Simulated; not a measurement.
# As2O2Br2, a composed functional: a self-consistent calculation at fixed positions

Program: an electronic-structure code (development build), plane waves with its own PAW datasets. The cell is a known structure type with other elements put in, at an estimated volume. It was generated, and needn't be a real material.

## Input

Lengths are in Å, energies in eV and positions fractional. Keys for the starting density, mixing and convergence are left out.

```yaml
crystal:
  lattice:
    - [3.967666, 0.0, 0.0]
    - [0.0, 3.653354, 0.0]
    - [0.0, 0.0, 8.935892]
  atoms:
    - { symbol: As, position: [0.25, 0.75, 0.1108] }
    - { symbol: As, position: [0.75, 0.25, 0.8892] }
    - { symbol: O, position: [0.25, 0.25, 0.945] }
    - { symbol: O, position: [0.75, 0.75, 0.055] }
    - { symbol: Br, position: [0.25, 0.25, 0.328] }
    - { symbol: Br, position: [0.75, 0.75, 0.672] }
kpoints:
  mp_grid: { grid: [5, 5, 2], shift: [0.5, 0.0, 0.5] }
magnetization:
  spin_polarized: false
scf:
  occupations: { method: gaussian, width: 0.1832 }
  lower_state_search: "off"
hamiltonian:
  pseudopotentials: { kind: paw }
  xc: { exchange: { pbe: 0.4, rpbe: 0.6 }, correlation: pbe }
basis:
  ecutwfc: 420
```

## Result

- Free energy: -16428.4964 eV per cell, -2738.0827 eV per atom (its zero depends on the PAW datasets)
- Energy extrapolated to zero smearing: -16428.4964 eV per cell
- Valence electrons: 56
- k-points at the start of the run: 9
- Spin: not polarised

Electrons near each atom are the smooth valence density's integral over a sphere (radii in Å: As 1.40, O 0.95, Br 1.40). The spheres may overlap, only waves up to 11 Å⁻¹ are summed, and the values aren't ionic charges.

| Atom | Electrons |
|---|---|
| As 1 | 13.81 |
| As 2 | 13.81 |
| O 3 | 5.62 |
| O 4 | 5.62 |
| Br 5 | 6.04 |
| Br 6 | 6.04 |

Long-wave Fourier components of the smooth valence density, as its integral over the cell times exp(-iG·r), in electrons:

| h k l | d, Å | Re | Im |
|---|---|---|---|
| 0 0 1 | 8.936 | 26.5 | 0.00 |
| 0 0 2 | 4.468 | 7.08 | 0.00 |
| 1 0 1 | 3.626 | -17.4 | 0.00 |
| 1 0 -1 | 3.626 | 17.4 | 0.00 |
| 0 1 1 | 3.382 | 10.6 | 0.00 |
| 0 1 -1 | 3.382 | -10.6 | 0.00 |
| 0 0 3 | 2.979 | 0.38 | 0.00 |
| 1 0 2 | 2.967 | -9.16 | 0.00 |
| 1 0 -2 | 2.967 | 9.16 | 0.00 |
| 0 1 2 | 2.828 | 28.4 | 0.00 |
| 0 1 -2 | 2.828 | -28.4 | 0.00 |
| 1 1 0 | 2.688 | 5.65 | 0.00 |
| 1 -1 0 | 2.688 | -5.65 | 0.00 |
| 1 1 1 | 2.574 | 8.01 | 0.00 |

This state isn't known to be the ground state.
